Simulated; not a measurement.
# Sr6Ge4N4, r2SCAN: a self-consistent calculation at fixed positions

Program: an electronic-structure code (development build), plane waves with its own PAW datasets. The cell is disordered. It was generated, and needn't be a real material.

## Input

Lengths are in Å, energies in eV and positions fractional. Keys for the starting density, mixing and convergence are left out.

```yaml
crystal:
  lattice:
    - [7.053845, -0.267538, 1.364247]
    - [-0.405966, 6.346384, -0.346595]
    - [-1.439323, 0.296353, 6.905358]
  atoms:
    - { symbol: Sr, position: [0.294206, 0.402419, 0.648564] }
    - { symbol: Sr, position: [0.594004, 0.19869, 0.974001] }
    - { symbol: Sr, position: [0.830057, 0.780154, 0.001553] }
    - { symbol: Sr, position: [0.10397, 0.252496, 0.077706] }
    - { symbol: Sr, position: [0.280543, 0.776212, 0.044122] }
    - { symbol: Sr, position: [0.117292, 0.931195, 0.464525] }
    - { symbol: Ge, position: [0.447818, 0.458938, 0.269159] }
    - { symbol: Ge, position: [0.498435, 0.797811, 0.496648] }
    - { symbol: Ge, position: [0.721713, 0.278911, 0.377414] }
    - { symbol: Ge, position: [0.902536, 0.422734, 0.755575] }
    - { symbol: "N", position: [0.826357, 0.682795, 0.582396] }
    - { symbol: "N", position: [0.735826, 0.939269, 0.329041] }
    - { symbol: "N", position: [0.929573, 0.082615, 0.746895] }
    - { symbol: "N", position: [0.526333, 0.573602, 0.898138] }
kpoints:
  mp_grid: { grid: [3, 3, 3], shift: [0.5, 0.0, 0.0] }
magnetization:
  spin_polarized: false
scf:
  occupations: { method: fermi_dirac }
  lower_state_search: "off"
hamiltonian:
  pseudopotentials: { kind: paw }
  xc: r2scan
basis:
  ecutwfc: 500
```

## Result

- Free energy: -40075.0130 eV per cell, -2862.5009 eV per atom (its zero depends on the PAW datasets)
- Energy extrapolated to zero smearing: -40074.8767 eV per cell
- Valence electrons: 136
- k-points at the start of the run: 14
- Spin: not polarised

Electrons near each atom are the smooth valence density's integral over a sphere (radii in Å: Sr 1.40, Ge 1.40, N 1.02). The spheres may overlap, only waves up to 11 Å⁻¹ are summed, and the values aren't ionic charges.

| Atom | Electrons |
|---|---|
| Sr 1 | 8.15 |
| Sr 2 | 8.16 |
| Sr 3 | 8.14 |
| Sr 4 | 8.16 |
| Sr 5 | 8.18 |
| Sr 6 | 8.09 |
| Ge 7 | 13.06 |
| Ge 8 | 12.72 |
| Ge 9 | 12.76 |
| Ge 10 | 12.98 |
| N 11 | 4.41 |
| N 12 | 4.56 |
| N 13 | 4.53 |
| N 14 | 4.59 |

Long-wave Fourier components of the smooth valence density, as the integral over the cell of the density times exp(-iG·r), in electrons:

| h k l | d, Å | Re | Im |
|---|---|---|---|
| 1 0 0 | 7.145 | -9.51 | 12.8 |
| 0 0 1 | 7.059 | -7.02 | -3.41 |
| 0 1 0 | 6.330 | -14.0 | -4.82 |
| 1 0 -1 | 5.062 | 10.3 | -24.0 |
| 1 -1 0 | 5.020 | 2.94 | 9.61 |
| 1 0 1 | 4.982 | 4.20 | 15.5 |
| 0 1 -1 | 4.713 | -1.64 | 1.27 |
| 0 1 1 | 4.712 | -4.46 | -11.6 |
| 1 1 0 | 4.499 | 17.3 | -6.39 |
| 1 -1 -1 | 4.112 | 3.60 | 3.48 |
| 1 -1 1 | 4.070 | 1.90 | -11.2 |
| 1 1 -1 | 3.812 | -16.2 | 25.1 |
| 1 1 1 | 3.777 | 7.55 | -10.9 |
| 2 0 0 | 3.572 | 4.11 | 11.3 |

This state isn't known to be the ground state.
